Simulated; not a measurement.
# BaYb2PtO5, r2SCAN: a self-consistent calculation at fixed positions

Program: an electronic-structure code (development build), plane waves with its own PAW datasets. The cell is a known structure type with other elements put in, at an estimated volume. It was generated, and needn't be a real material.

## Input

Lengths are in Å, energies in eV and positions fractional. Keys for the starting density, mixing and convergence are left out.

```yaml
crystal:
  lattice:
    - [0.0, 5.74294, 0.0]
    - [3.768614, 0.0, 0.0]
    - [1.884307, 2.87147, -5.555074]
  atoms:
    - { symbol: Ba, position: [0.5, 0.5, 0.0] }
    - { symbol: Yb, position: [0.20323, 0.70323, 0.59354] }
    - { symbol: Yb, position: [0.79677, 0.29677, 0.40646] }
    - { symbol: Pt, position: [0.0, 0.0, 0.0] }
    - { symbol: O, position: [0.3897, 0.1504, 0.6992] }
    - { symbol: O, position: [0.9111, 0.1504, 0.6992] }
    - { symbol: O, position: [0.6103, 0.8496, 0.3008] }
    - { symbol: O, position: [0.0889, 0.8496, 0.3008] }
    - { symbol: O, position: [0.0, 0.5, 0.0] }
kpoints:
  mp_grid: { grid: [4, 5, 3], shift: [0.5, 0.0, 0.0] }
magnetization:
  spin_polarized: false
scf:
  occupations: { method: methfessel_paxton, width: 0.1061 }
  lower_state_search: standard
hamiltonian:
  pseudopotentials: { kind: paw }
  xc: r2scan
basis:
  ecutwfc: 500
```

## Result

- Free energy: -48964.0343 eV per cell, -5440.4483 eV per atom (its zero depends on the PAW datasets)
- Energy extrapolated to zero smearing: -48964.0426 eV per cell
- Valence electrons: 106
- k-points at the start of the run: 30
- Spin: not polarised

Electrons near each atom are the smooth valence density's integral over a sphere (radii in Å: Ba 1.40, Yb 1.40, Pt 1.40, O 0.95). The spheres may overlap, only waves up to 11 Å⁻¹ are summed, and the values aren't ionic charges.

| Atom | Electrons |
|---|---|
| Ba 1 | 7.39 |
| Yb 2 | 22.32 |
| Yb 3 | 22.32 |
| Pt 4 | 17.67 |
| O 5 | 5.71 |
| O 6 | 5.71 |
| O 7 | 5.71 |
| O 8 | 5.71 |
| O 9 | 6.01 |

Long-wave Fourier components of the smooth valence density, as its integral over the cell times exp(-iG·r), in electrons:

| h k l | d, Å | Re | Im |
|---|---|---|---|
| 0 0 1 | 5.555 | -14.2 | 0.00 |
| 1 0 0 | 5.102 | 26.5 | 0.00 |
| 1 0 1 | 5.102 | 26.5 | 0.00 |
| 0 1 0 | 3.569 | 4.14 | 0.00 |
| 0 1 1 | 3.569 | 4.14 | 0.00 |
| 1 1 1 | 3.151 | -22.5 | 0.00 |
| 1 -1 0 | 3.151 | -22.5 | 0.00 |
| 1 0 2 | 3.112 | -15.1 | 0.00 |
| 1 0 -1 | 3.112 | -15.1 | 0.00 |
| 2 0 1 | 2.872 | 32.3 | 0.00 |
| 0 0 2 | 2.777 | 15.5 | 0.00 |
| 1 1 0 | 2.741 | 34.1 | 0.00 |
| 1 1 2 | 2.741 | 34.1 | 0.00 |
| 1 -1 1 | 2.741 | 34.1 | 0.00 |

This state isn't known to be the ground state.
